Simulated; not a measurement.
# Ag8S4, PBE: a self-consistent calculation at fixed positions

Program: an electronic-structure code (development build), plane waves with its own PAW datasets. The cell is a known structure type with other elements put in, then strained and with its atoms displaced. It was generated, and needn't be a real material.

## Input

Lengths are in Å, energies in eV and positions fractional. Keys for the starting density, mixing and convergence are left out.

```yaml
crystal:
  lattice:
    - [4.314745, 0.048648, -0.08397]
    - [0.079305, 7.047728, -0.048665]
    - [-0.164383, -0.05844, 8.421443]
  atoms:
    - { symbol: Ag, position: [0.021945, 0.563972, 0.72793] }
    - { symbol: Ag, position: [0.006783, 0.418667, 0.226047] }
    - { symbol: Ag, position: [0.478755, 0.061692, 0.737295] }
    - { symbol: Ag, position: [0.496143, 0.946923, 0.236376] }
    - { symbol: Ag, position: [0.012592, 0.941929, 0.495409] }
    - { symbol: Ag, position: [0.998979, 0.054289, 0.996048] }
    - { symbol: Ag, position: [0.507401, 0.43584, 0.964126] }
    - { symbol: Ag, position: [0.510487, 0.577483, 0.455756] }
    - { symbol: S, position: [0.975095, 0.196317, 0.699696] }
    - { symbol: S, position: [0.973952, 0.780879, 0.216889] }
    - { symbol: S, position: [0.491958, 0.724044, 0.776421] }
    - { symbol: S, position: [0.496651, 0.277652, 0.268782] }
kpoints:
  mp_grid: { grid: [4, 3, 2], shift: [0.5, 0.5, 0.5] }
magnetization:
  spin_polarized: false
scf:
  occupations: { method: fermi_dirac }
  lower_state_search: "off"
hamiltonian:
  pseudopotentials: { kind: paw }
  xc: pbe
basis:
  ecutwfc: 420
```

## Result

- Free energy: -64331.9584 eV per cell, -5360.9965 eV per atom (its zero depends on the PAW datasets)
- Energy extrapolated to zero smearing: -64331.9543 eV per cell
- Valence electrons: 176
- k-points at the start of the run: 12
- Spin: not polarised

Electrons near each atom are the smooth valence density's integral over a sphere (radii in Å: Ag 1.40, S 1.32). The spheres may overlap, only waves up to 11 Å⁻¹ are summed, and the values aren't ionic charges.

| Atom | Electrons |
|---|---|
| Ag 1 | 18.09 |
| Ag 2 | 18.16 |
| Ag 3 | 18.24 |
| Ag 4 | 18.21 |
| Ag 5 | 17.97 |
| Ag 6 | 17.87 |
| Ag 7 | 17.88 |
| Ag 8 | 17.86 |
| S 9 | 5.40 |
| S 10 | 5.33 |
| S 11 | 5.35 |
| S 12 | 5.42 |

Long-wave Fourier components of the smooth valence density, as its integral over the cell times exp(-iG·r), in electrons:

| h k l | d, Å | Re | Im |
|---|---|---|---|
| 0 0 1 | 8.416 | 0.24 | -1.12 |
| 0 1 0 | 7.046 | 3.60 | -0.67 |
| 0 1 -1 | 5.438 | -1.55 | -22.7 |
| 0 1 1 | 5.368 | -0.27 | -22.5 |
| 1 0 0 | 4.311 | -0.11 | -3.59 |
| 0 0 2 | 4.208 | -16.6 | 0.87 |
| 1 0 -1 | 3.899 | -3.83 | 0.59 |
| 1 0 1 | 3.778 | 2.57 | 1.84 |
| 1 1 0 | 3.714 | 3.62 | -3.24 |
| 1 -1 0 | 3.642 | 3.19 | -0.39 |
| 0 1 -2 | 3.634 | 4.57 | 11.8 |
| 0 1 2 | 3.592 | -0.61 | -6.61 |
| 0 2 0 | 3.523 | 64.8 | -1.00 |
| 1 1 -1 | 3.450 | 12.7 | 0.13 |

This state isn't known to be the ground state.
